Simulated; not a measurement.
# V2Te2, PBE +U: a self-consistent calculation at fixed positions

Program: an electronic-structure code (development build), plane waves with its own PAW datasets. The cell is a known structure type with other elements put in, at an estimated volume. It was generated, and needn't be a real material.

## Input

Lengths are in Å, energies in eV and positions fractional. Keys for the starting density, mixing and convergence are left out.

```yaml
crystal:
  lattice:
    - [3.10491907, 3.10491907, 0.0]
    - [-3.10491907, 3.10491907, 0.0]
    - [0.0, 0.0, 6.20983815]
  atoms:
    - { symbol: V, position: [0.0, 0.0, 0.0], spin: 3.0 }
    - { symbol: V, position: [0.5, 0.5, 0.5], spin: 3.0 }
    - { symbol: Te, position: [0.5, 0.0, 0.25] }
    - { symbol: Te, position: [0.0, 0.5, 0.75] }
kpoints:
  mp_grid: { grid: [4, 4, 3], shift: [0.0, 0.0, 0.5] }
magnetization:
  spin_polarized: true
scf:
  occupations: { method: fermi_dirac, width: 0.0227 }
hamiltonian:
  pseudopotentials: { kind: paw }
  xc: pbe
  hubbard:
    projectors: all-electron-ortho-atomic
    sites: [{ species: V, l: d, u_eff: 5.05 }]
basis:
  ecutwfc: 420
```

## Result

- Free energy: -19779.5210 eV per cell, -4944.8803 eV per atom (its zero depends on the PAW datasets)
- Energy extrapolated to zero smearing: -19779.5210 eV per cell
- Valence electrons: 58
- k-points at the start of the run: 26 (the crystal's symmetry wasn't imposed)
- Spin: collinear
- Total spin moment of the cell: about 6.0 μB

Electrons near each atom are the smooth valence density's integral over a sphere (radii in Å: V 1.40, Te 1.40). The spheres may overlap, only waves up to 11 Å⁻¹ are summed, and the values aren't ionic charges. The spin moments are the program's own, from other spheres that don't overlap.

| Atom | Electrons | Spin moment, μB |
|---|---|---|
| V 1 | 11.86 | 2.62 |
| V 2 | 11.86 | 2.62 |
| Te 3 | 14.38 | -0.07 |
| Te 4 | 14.38 | -0.07 |

Long-wave Fourier components of the smooth valence density, as the integral over the cell of the density times exp(-iG·r), in electrons:

| h k l | d, Å | Re | Im |
|---|---|---|---|
| 1 0 0 | 4.391 | 0.00 | 0.11 |
| 0 1 1 | 3.585 | 18.5 | -21.7 |
| 0 1 -1 | 3.585 | 18.5 | 21.7 |
| 1 0 1 | 3.585 | 18.5 | 21.8 |
| 1 0 -1 | 3.585 | 18.5 | -21.8 |
| 0 0 2 | 3.105 | -2.37 | 0.10 |
| 1 1 0 | 3.105 | -2.38 | 0.00 |
| 1 -1 0 | 3.105 | -2.38 | 0.00 |
| 1 1 1 | 2.777 | -0.08 | 0.06 |
| 1 1 -1 | 2.777 | 0.08 | 0.06 |
| 1 -1 1 | 2.777 | -0.08 | 0.06 |
| 1 -1 -1 | 2.777 | 0.08 | 0.06 |
| 1 0 2 | 2.535 | -0.07 | 0.06 |
| 1 0 -2 | 2.535 | 0.07 | 0.06 |

This state isn't known to be the ground state.
